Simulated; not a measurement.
# BeK3F6H, r2SCAN: a self-consistent calculation at fixed positions

Program: an electronic-structure code (development build), plane waves with its own PAW datasets. The cell is a crystal's, with a point defect. It was generated, and needn't be a real material.

## Input

Lengths are in Å, energies in eV and positions fractional. Keys for the starting density, mixing and convergence are left out.

```yaml
crystal:
  lattice:
    - [0.007982, 4.132068, 4.167007]
    - [4.455781, -0.069105, 4.244094]
    - [4.411185, 4.164559, -0.024509]
  atoms:
    - { symbol: Be, position: [0.009305, 0.012712, 0.991302] }
    - { symbol: K, position: [0.253778, 0.24597, 0.235175] }
    - { symbol: K, position: [0.756914, 0.741844, 0.752513] }
    - { symbol: K, position: [0.494846, 0.516109, 0.482133] }
    - { symbol: F, position: [0.792714, 0.23694, 0.182685] }
    - { symbol: F, position: [0.211506, 0.775355, 0.202421] }
    - { symbol: F, position: [0.232648, 0.767488, 0.804055] }
    - { symbol: F, position: [0.793047, 0.211783, 0.8139] }
    - { symbol: F, position: [0.210706, 0.183059, 0.801913] }
    - { symbol: F, position: [0.817688, 0.772056, 0.236845] }
    - { symbol: H, position: [0.016406, 0.697427, 0.306857] }
kpoints:
  mp_grid: { grid: [4, 4, 4], shift: [0.5, 0.5, 0.0] }
magnetization:
  spin_polarized: false
scf:
  occupations: { method: fermi_dirac }
  lower_state_search: "off"
hamiltonian:
  pseudopotentials: { kind: paw }
  xc: r2scan
total_charge: 1
basis:
  ecutwfc: 500
```

## Result

- Free energy: -9608.4299 eV per cell, -873.4936 eV per atom (its zero depends on the PAW datasets)
- Energy extrapolated to zero smearing: -9608.2985 eV per cell
- Valence electrons: 71
- k-points at the start of the run: 32
- Spin: not polarised

Electrons near each atom are the smooth valence density's integral over a sphere (radii in Å: Be 1.31, K 1.40, F 0.96, H 0.66). The spheres may overlap, only waves up to 11 Å⁻¹ are summed, and the values aren't ionic charges.

| Atom | Electrons |
|---|---|
| Be 1 | 4.07 |
| K 2 | 7.78 |
| K 3 | 7.78 |
| K 4 | 7.90 |
| F 5 | 6.63 |
| F 6 | 6.79 |
| F 7 | 6.62 |
| F 8 | 6.66 |
| F 9 | 6.70 |
| F 10 | 6.77 |
| H 11 | 0.73 |

Long-wave Fourier components of the smooth valence density, as its integral over the cell times exp(-iG·r), in electrons:

| h k l | d, Å | Re | Im |
|---|---|---|---|
| 0 1 0 | 5.008 | 1.05 | 1.78 |
| 0 0 1 | 4.941 | 6.54 | -1.57 |
| 1 1 1 | 4.898 | 8.03 | -1.16 |
| 1 0 0 | 4.886 | 4.81 | -0.98 |
| 0 1 1 | 4.429 | 8.89 | -1.19 |
| 1 1 0 | 4.217 | 9.06 | -1.43 |
| 1 0 1 | 4.182 | 8.42 | -2.08 |
| 1 2 1 | 3.072 | 7.81 | 1.15 |
| 1 -1 0 | 3.053 | 5.84 | -1.77 |
| 1 0 -1 | 3.036 | 7.87 | 0.47 |
| 1 1 2 | 3.028 | 9.28 | -0.16 |
| 0 1 -1 | 3.006 | 6.86 | -5.45 |
| 2 1 1 | 2.934 | 9.88 | 0.50 |
| 0 2 1 | 2.666 | -6.09 | 1.18 |

This state isn't known to be the ground state.
